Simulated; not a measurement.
# NdP2Ni2, PBE +U: a self-consistent calculation at fixed positions

Program: an electronic-structure code (development build), plane waves with its own PAW datasets. The cell is strained, with displaced atoms. It was generated, and needn't be a real material.

## Input

Lengths are in Å, energies in eV and positions fractional. Keys for the starting density, mixing and convergence are left out.

```yaml
crystal:
  lattice:
    - [0.115758, 3.903469, -0.091382]
    - [3.850742, 0.115758, 0.039059]
    - [1.936379, 2.119274, -4.863839]
  atoms:
    - { symbol: Nd, position: [0.017558, 0.008153, 0.008044], spin: 3.0 }
    - { symbol: P, position: [0.405301, 0.3293, 0.247567], spin: 0.0 }
    - { symbol: P, position: [0.562315, 0.667008, 0.768364], spin: 0.0 }
    - { symbol: Ni, position: [0.729813, 0.231488, 0.519672], spin: 2.0 }
    - { symbol: Ni, position: [0.286431, 0.7442, 0.495978], spin: 2.0 }
kpoints:
  mp_grid: { grid: [5, 5, 4], shift: [0.5, 0.5, 0.5] }
magnetization:
  spin_polarized: true
scf:
  occupations: { method: fermi_dirac }
hamiltonian:
  pseudopotentials: { kind: paw }
  xc: pbe
  hubbard:
    projectors: all-electron-ortho-atomic
    sites:
      - { species: Nd, l: f, u_eff: 4.03 }
      - { species: Ni, l: d, u_eff: 4.99 }
basis:
  ecutwfc: 420
```

## Result

- Free energy: -20520.5262 eV per cell, -4104.1052 eV per atom (its zero depends on the PAW datasets)
- Energy extrapolated to zero smearing: -20520.5011 eV per cell
- Valence electrons: 60
- k-points at the start of the run: 50
- Spin: collinear
- Total spin moment of the cell: about 3.0 μB

Electrons near each atom are the smooth valence density's integral over a sphere (radii in Å: Nd 1.40, P 1.39, Ni 1.38). The spheres may overlap, only waves up to 11 Å⁻¹ are summed, and the values aren't ionic charges. The spin moments are the program's own, from other spheres that don't overlap.

| Atom | Electrons | Spin moment, μB |
|---|---|---|
| Nd 1 | 11.68 | 2.92 |
| P 2 | 5.00 | -0.01 |
| P 3 | 5.17 | -0.01 |
| Ni 4 | 18.20 | -0.02 |
| Ni 5 | 18.22 | -0.02 |

Long-wave Fourier components of the smooth valence density, as its integral over the cell times exp(-iG·r), in electrons:

| h k l | d, Å | Re | Im |
|---|---|---|---|
| 0 0 1 | 4.833 | -21.5 | 1.05 |
| 1 0 1 | 3.673 | 8.48 | -1.78 |
| 0 1 0 | 3.600 | 6.81 | -0.35 |
| 1 0 0 | 3.555 | -1.61 | -1.05 |
| 0 1 1 | 3.546 | 4.51 | -0.61 |
| 1 1 1 | 2.823 | -17.4 | -0.43 |
| 1 -1 0 | 2.657 | -17.8 | 3.15 |
| 1 0 2 | 2.542 | 6.18 | -0.96 |
| 0 1 -1 | 2.497 | 3.94 | -0.26 |
| 1 1 2 | 2.457 | 29.3 | -3.03 |
| 0 1 2 | 2.443 | 2.70 | -0.72 |
| 1 0 -1 | 2.427 | 11.5 | -0.18 |
| 1 1 0 | 2.419 | 28.4 | -0.14 |
| 0 0 2 | 2.417 | 26.6 | -2.64 |

This state isn't known to be the ground state. An open f shell has many self-consistent states, and a run often ends in a higher one.
